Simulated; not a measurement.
# Li2Cl8Gd2, r2SCAN: a self-consistent calculation at fixed positions

Program: an electronic-structure code (development build), plane waves with its own PAW datasets. The cell is disordered. It was generated, and needn't be a real material.

## Input

Lengths are in Å, energies in eV and positions fractional. Keys for the starting density, mixing and convergence are left out.

```yaml
crystal:
  lattice:
    - [6.641165, -0.199075, -1.329949]
    - [1.172619, 5.469242, 0.836665]
    - [0.734682, -1.549611, 7.232863]
  atoms:
    - { symbol: Li, position: [0.585637, 0.3382, 0.350283] }
    - { symbol: Li, position: [0.328848, 0.47844, 0.027467] }
    - { symbol: Cl, position: [0.120478, 0.925214, 0.010342] }
    - { symbol: Cl, position: [0.217184, 0.184507, 0.522156] }
    - { symbol: Cl, position: [0.790083, 0.181158, 0.056375] }
    - { symbol: Cl, position: [0.471533, 0.01363, 0.096735] }
    - { symbol: Cl, position: [0.320519, 0.575353, 0.670077] }
    - { symbol: Cl, position: [0.391391, 0.794765, 0.367182] }
    - { symbol: Cl, position: [0.564987, 0.171087, 0.685835] }
    - { symbol: Cl, position: [0.946069, 0.12023, 0.724547] }
    - { symbol: Gd, position: [0.753541, 0.667744, 0.849211] }
    - { symbol: Gd, position: [0.942212, 0.697262, 0.381819] }
kpoints:
  mp_grid: { grid: [3, 3, 3], shift: [0.5, 0.0, 0.5] }
magnetization:
  spin_polarized: false
scf:
  occupations: { method: fermi_dirac }
  lower_state_search: standard
hamiltonian:
  pseudopotentials: { kind: paw }
  xc: r2scan
basis:
  ecutwfc: 500
```

## Result

- Free energy: -27763.4383 eV per cell, -2313.6199 eV per atom (its zero depends on the PAW datasets)
- Energy extrapolated to zero smearing: -27763.2740 eV per cell
- Valence electrons: 98
- k-points at the start of the run: 14
- Spin: not polarised

Electrons near each atom are the smooth valence density's integral over a sphere (radii in Å: Li 1.40, Cl 1.28, Gd 1.40). The spheres may overlap, only waves up to 11 Å⁻¹ are summed, and the values aren't ionic charges.

| Atom | Electrons |
|---|---|
| Li 1 | 2.38 |
| Li 2 | 2.32 |
| Cl 3 | 6.26 |
| Cl 4 | 6.22 |
| Cl 5 | 6.25 |
| Cl 6 | 6.25 |
| Cl 7 | 6.25 |
| Cl 8 | 6.22 |
| Cl 9 | 6.21 |
| Cl 10 | 6.22 |
| Gd 11 | 15.67 |
| Gd 12 | 15.68 |

Long-wave Fourier components of the smooth valence density, as its integral over the cell times exp(-iG·r), in electrons:

| h k l | d, Å | Re | Im |
|---|---|---|---|
| 0 0 1 | 7.402 | -1.07 | 7.31 |
| 1 0 0 | 6.680 | 5.38 | 9.54 |
| 0 1 0 | 5.594 | 3.63 | 15.1 |
| 1 0 -1 | 5.179 | 3.19 | 14.5 |
| 1 0 1 | 4.765 | -12.0 | 8.29 |
| 1 1 0 | 4.627 | -6.48 | 4.42 |
| 0 1 -1 | 4.517 | 0.76 | 2.51 |
| 0 1 1 | 4.411 | 12.1 | -5.58 |
| 1 1 -1 | 4.069 | -0.05 | -8.58 |
| 1 -1 0 | 4.015 | 4.73 | -14.5 |
| 1 1 1 | 3.792 | 8.83 | -6.54 |
| 0 0 2 | 3.701 | 1.79 | 12.2 |
| 1 -1 -1 | 3.578 | 8.45 | -10.4 |
| 1 -1 1 | 3.482 | -6.56 | 15.6 |

This state isn't known to be the ground state.
